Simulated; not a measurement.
# Br6Ti2, a composed functional: a self-consistent calculation at fixed positions

Program: an electronic-structure code (development build), plane waves with its own PAW datasets. The cell is strained, with displaced atoms. It was generated, and needn't be a real material.

## Input

Lengths are in Å, energies in eV and positions fractional. Keys for the starting density, mixing and convergence are left out.

```yaml
crystal:
  lattice:
    - [6.46625, 0.005224, 0.031131]
    - [3.232954, 5.62249, -0.002291]
    - [3.246265, 1.854008, 6.281026]
  atoms:
    - { symbol: Br, position: [0.079644, 0.885601, 0.790302] }
    - { symbol: Br, position: [0.906957, 0.077368, 0.243364] }
    - { symbol: Br, position: [0.305014, 0.455843, 0.179519] }
    - { symbol: Br, position: [0.669093, 0.640651, 0.707291] }
    - { symbol: Ti, position: [0.308682, 0.85665, 0.003095] }
    - { symbol: Ti, position: [0.637255, 0.182144, 0.986914] }
    - { symbol: Br, position: [0.613401, 0.762744, 0.278056] }
    - { symbol: Br, position: [0.472894, 0.222215, 0.745677] }
kpoints:
  mp_grid: { grid: [2, 2, 2], shift: [0, 0, 0] }
magnetization:
  spin_polarized: false
scf:
  occupations: { method: fermi_dirac }
hamiltonian:
  pseudopotentials: { kind: paw }
  xc:
    exchange: pbe
    correlation: pbe
    exx: { coeff: 0.231, omega: 0.288 }
basis:
  ecutwfc: 420
```

## Result

The hybrid ran on the mesh above. Its free energy and density were then corrected to a 4×4×3 mesh, by adding the change that a PBE run showed between the two meshes.

- Free energy: -21715.3290 eV per cell, -2714.4161 eV per atom (its zero depends on the PAW datasets)
- Valence electrons: 66
- k-points at the start of the run: 8
- Spin: not polarised

Electrons near each atom are the smooth valence density's integral over a sphere (radii in Å: Br 1.40, Ti 1.40). The spheres may overlap, only waves up to 11 Å⁻¹ are summed, and the values aren't ionic charges.

| Atom | Electrons |
|---|---|
| Br 1 | 6.15 |
| Br 2 | 6.13 |
| Br 3 | 6.30 |
| Br 4 | 6.12 |
| Ti 5 | 10.82 |
| Ti 6 | 10.88 |
| Br 7 | 6.07 |
| Br 8 | 6.21 |

Long-wave Fourier components of the smooth valence density, as its integral over the cell times exp(-iG·r), in electrons:

| h k l | d, Å | Re | Im |
|---|---|---|---|
| 0 0 1 | 6.271 | 22.0 | 0.93 |
| 0 1 0 | 5.395 | 11.8 | 2.61 |
| 1 1 1 | 5.377 | 11.3 | 4.57 |
| 1 0 0 | 5.356 | -14.4 | 0.93 |
| 1 0 1 | 4.833 | -7.53 | -8.15 |
| 1 1 0 | 4.811 | 11.8 | 3.38 |
| 0 1 1 | 4.810 | 9.69 | -1.66 |
| 0 1 -1 | 3.619 | 7.96 | -3.12 |
| 1 1 2 | 3.608 | 5.73 | 0.45 |
| 1 0 -1 | 3.586 | -6.61 | -2.76 |
| 1 2 1 | 3.243 | 3.07 | 0.90 |
| 1 -1 0 | 3.241 | -4.87 | -3.20 |
| 2 1 1 | 3.233 | -9.54 | -5.33 |
| 1 0 2 | 3.137 | -6.94 | -2.50 |

This state isn't known to be the ground state.
